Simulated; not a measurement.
# YbB2, a composed functional: a self-consistent calculation at fixed positions

Program: an electronic-structure code (development build), plane waves with its own PAW datasets. The cell matches entry 1510855 of the Crystallography Open Database, at 0.971 times its volume per atom.

## Input

Lengths are in Å, energies in eV and positions fractional. Keys for the starting density, mixing and convergence are left out.

```yaml
crystal:
  lattice:
    - [3.21881111, 0.0, 0.0]
    - [-1.60940556, 2.78756984, 0.0]
    - [0.0, 0.0, 3.69534925]
  atoms:
    - { symbol: Yb, position: [0.0, 0.0, 0.0], spin: 1.0 }
    - { symbol: B, position: [0.3333, 0.6667, 0.5] }
    - { symbol: B, position: [0.6666, 0.3333, 0.5] }
kpoints:
  mp_grid: { grid: [6, 6, 5], shift: [0, 0, 0] }
magnetization:
  spin_polarized: true
scf:
  occupations: { method: fermi_dirac, width: 0.0243 }
hamiltonian:
  pseudopotentials: { kind: paw }
  xc: { exchange: pbe, correlation: pbe, exx: { coeff: 0.306 } }
basis:
  ecutwfc: 420
```

## Result

- Free energy: -14104.7172 eV per cell, -4701.5724 eV per atom (its zero depends on the PAW datasets)
- Energy extrapolated to zero smearing: -14104.7172 eV per cell
- Valence electrons: 30
- k-points at the start of the run: 39
- Spin: collinear
- Total spin moment of the cell: about 0.9 μB

Electrons near each atom are the smooth valence density's integral over a sphere (radii in Å: Yb 1.40, B 1.15). The spheres may overlap, only waves up to 11 Å⁻¹ are summed, and the values aren't ionic charges. The spin moments are the program's own, from other spheres that don't overlap.

| Atom | Electrons | Spin moment, μB |
|---|---|---|
| Yb 1 | 22.23 | 0.99 |
| B 2 | 3.12 | 0.00 |
| B 3 | 3.12 | 0.00 |

Long-wave Fourier components of the smooth valence density, as its integral over the cell times exp(-iG·r), in electrons:

| h k l | d, Å | Re | Im |
|---|---|---|---|
| 0 0 1 | 3.695 | 14.5 | 0.00 |
| 1 0 0 | 2.788 | 14.2 | 0.00 |
| 1 -1 0 | 2.788 | 14.2 | 0.00 |
| 0 1 0 | 2.788 | 14.2 | 0.00 |
| 1 -1 1 | 2.225 | 13.8 | 0.00 |
| 1 -1 -1 | 2.225 | 13.8 | 0.00 |
| 1 0 1 | 2.225 | 13.8 | 0.00 |
| 1 0 -1 | 2.225 | 13.8 | 0.00 |
| 0 1 1 | 2.225 | 13.7 | 0.00 |
| 0 1 -1 | 2.225 | 13.7 | 0.00 |
| 0 0 2 | 1.848 | 11.2 | 0.00 |
| 2 -1 0 | 1.609 | 8.98 | 0.00 |
| 1 -2 0 | 1.609 | 8.96 | 0.00 |
| 1 1 0 | 1.609 | 8.96 | 0.00 |

This state isn't known to be the ground state.
